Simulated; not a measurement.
# Sc4Ru4Mg2, r2SCAN: a self-consistent calculation at fixed positions

Program: an electronic-structure code (development build), plane waves with its own PAW datasets. The cell is a known structure type with other elements put in, then strained and with its atoms displaced. It was generated, and needn't be a real material.

## Input

Lengths are in Å, energies in eV and positions fractional. Keys for the starting density, mixing and convergence are left out.

```yaml
crystal:
  lattice:
    - [7.172637, 0.000642, 0.001362]
    - [0.000642, 7.175508, 0.000948]
    - [0.000745, 0.000518, 3.9262]
  atoms:
    - { symbol: Sc, position: [0.179399, 0.673704, 0.506894] }
    - { symbol: Sc, position: [0.31501, 0.158351, 0.482953] }
    - { symbol: Sc, position: [0.828762, 0.333807, 0.486955] }
    - { symbol: Sc, position: [0.677697, 0.824946, 0.522398] }
    - { symbol: Ru, position: [0.374228, 0.876352, 0.999927] }
    - { symbol: Ru, position: [0.10587, 0.370774, 0.996817] }
    - { symbol: Ru, position: [0.617904, 0.135628, 0.007829] }
    - { symbol: Ru, position: [0.882572, 0.617376, 0.993003] }
    - { symbol: Mg, position: [0.00867, 0.99183, 0.015917] }
    - { symbol: Mg, position: [0.51051, 0.504091, 0.00871] }
kpoints:
  mp_grid: { grid: [3, 3, 5], shift: [0.5, 0.5, 0.0] }
magnetization:
  spin_polarized: false
scf:
  occupations: { method: fermi_dirac }
  lower_state_search: "off"
hamiltonian:
  pseudopotentials: { kind: paw }
  xc: r2scan
basis:
  ecutwfc: 500
```

## Result

- Free energy: -35979.9265 eV per cell, -3597.9927 eV per atom (its zero depends on the PAW datasets)
- Energy extrapolated to zero smearing: -35979.7955 eV per cell
- Valence electrons: 128
- k-points at the start of the run: 23
- Spin: not polarised

Electrons near each atom are the smooth valence density's integral over a sphere (radii in Å: Sc 1.40, Ru 1.40, Mg 1.40). The spheres may overlap, only waves up to 11 Å⁻¹ are summed, and the values aren't ionic charges.

| Atom | Electrons |
|---|---|
| Sc 1 | 9.45 |
| Sc 2 | 9.45 |
| Sc 3 | 9.51 |
| Sc 4 | 9.41 |
| Ru 5 | 15.17 |
| Ru 6 | 15.20 |
| Ru 7 | 15.09 |
| Ru 8 | 15.24 |
| Mg 9 | 9.05 |
| Mg 10 | 9.02 |

Long-wave Fourier components of the smooth valence density, as its integral over the cell times exp(-iG·r), in electrons:

| h k l | d, Å | Re | Im |
|---|---|---|---|
| 0 1 0 | 7.176 | -0.49 | -0.10 |
| 1 0 0 | 7.173 | 1.92 | -0.01 |
| 1 1 0 | 5.073 | -16.7 | -4.61 |
| 1 -1 0 | 5.072 | -19.4 | -3.21 |
| 0 0 1 | 3.926 | 32.9 | -1.10 |
| 0 2 0 | 3.588 | -0.55 | 0.14 |
| 2 0 0 | 3.586 | 1.91 | -1.53 |
| 0 1 1 | 3.445 | -3.64 | -2.05 |
| 1 0 1 | 3.445 | -0.26 | 0.92 |
| 0 1 -1 | 3.444 | 1.97 | -0.02 |
| 1 0 -1 | 3.443 | 1.00 | 0.31 |
| 1 2 0 | 3.209 | 7.94 | 1.94 |
| 1 -2 0 | 3.208 | -6.47 | -2.81 |
| 2 1 0 | 3.208 | -13.4 | -1.88 |

This state isn't known to be the ground state.
